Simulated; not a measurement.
# SrTm2NiO5, r2SCAN: a self-consistent calculation at fixed positions

Program: an electronic-structure code (development build), plane waves with its own PAW datasets. The cell is a known structure type with other elements put in, at an estimated volume. It was generated, and needn't be a real material.

## Input

Lengths are in Å, energies in eV and positions fractional. Keys for the starting density, mixing and convergence are left out.

```yaml
crystal:
  lattice:
    - [0.0, 5.56788372, 0.0]
    - [3.65062539, 0.0, 0.0]
    - [1.82531319, 2.78394137, -5.47192926]
  atoms:
    - { symbol: Sr, position: [0.5, 0.0, 0.0] }
    - { symbol: Tm, position: [0.2032, 0.2032, 0.5936] }
    - { symbol: Tm, position: [0.7968, 0.7968, 0.4064] }
    - { symbol: Ni, position: [0.0, 0.5, 0.0] }
    - { symbol: O, position: [0.3903, 0.65, 0.7] }
    - { symbol: O, position: [0.9097, 0.65, 0.7] }
    - { symbol: O, position: [0.6097, 0.35, 0.3] }
    - { symbol: O, position: [0.0903, 0.35, 0.3] }
    - { symbol: O, position: [0.0, 0.0, 0.0] }
kpoints:
  mp_grid: { grid: [4, 5, 4], shift: [0.0, 0.0, 0.5] }
magnetization:
  spin_polarized: false
scf:
  occupations: { method: fermi_dirac }
  lower_state_search: standard
hamiltonian:
  pseudopotentials: { kind: paw }
  xc: r2scan
basis:
  ecutwfc: 500
```

## Result

- Free energy: -38098.3312 eV per cell, -4233.1479 eV per atom (its zero depends on the PAW datasets)
- Energy extrapolated to zero smearing: -38097.9947 eV per cell
- Valence electrons: 104
- k-points at the start of the run: 40 (the crystal's symmetry wasn't imposed)
- Spin: not polarised

Electrons near each atom are the smooth valence density's integral over a sphere (radii in Å: Sr 1.40, Tm 1.40, Ni 1.38, O 0.95). The spheres may overlap, only waves up to 11 Å⁻¹ are summed, and the values aren't ionic charges.

| Atom | Electrons |
|---|---|
| Sr 1 | 7.98 |
| Tm 2 | 21.15 |
| Tm 3 | 21.15 |
| Ni 4 | 18.39 |
| O 5 | 5.73 |
| O 6 | 5.73 |
| O 7 | 5.73 |
| O 8 | 5.73 |
| O 9 | 5.88 |

Long-wave Fourier components of the smooth valence density, as its integral over the cell times exp(-iG·r), in electrons:

| h k l | d, Å | Re | Im |
|---|---|---|---|
| 0 0 1 | 5.472 | -10.8 | 0.00 |
| 1 0 0 | 4.963 | 26.4 | 0.00 |
| 1 0 1 | 4.963 | 26.4 | 0.00 |
| 0 1 1 | 3.463 | -5.84 | 0.00 |
| 0 1 0 | 3.463 | -5.84 | 0.00 |
| 1 1 1 | 3.053 | 17.1 | 0.00 |
| 1 -1 0 | 3.053 | 17.1 | 0.00 |
| 1 0 -1 | 3.051 | -12.2 | 0.00 |
| 1 0 2 | 3.051 | -12.2 | 0.00 |
| 2 0 1 | 2.784 | 34.3 | 0.00 |
| 0 0 2 | 2.736 | 18.9 | 0.00 |
| 1 -1 -1 | 2.666 | -36.6 | 0.00 |
| 1 1 2 | 2.666 | -36.6 | 0.00 |
| 1 1 0 | 2.666 | -36.6 | 0.00 |

This state isn't known to be the ground state.
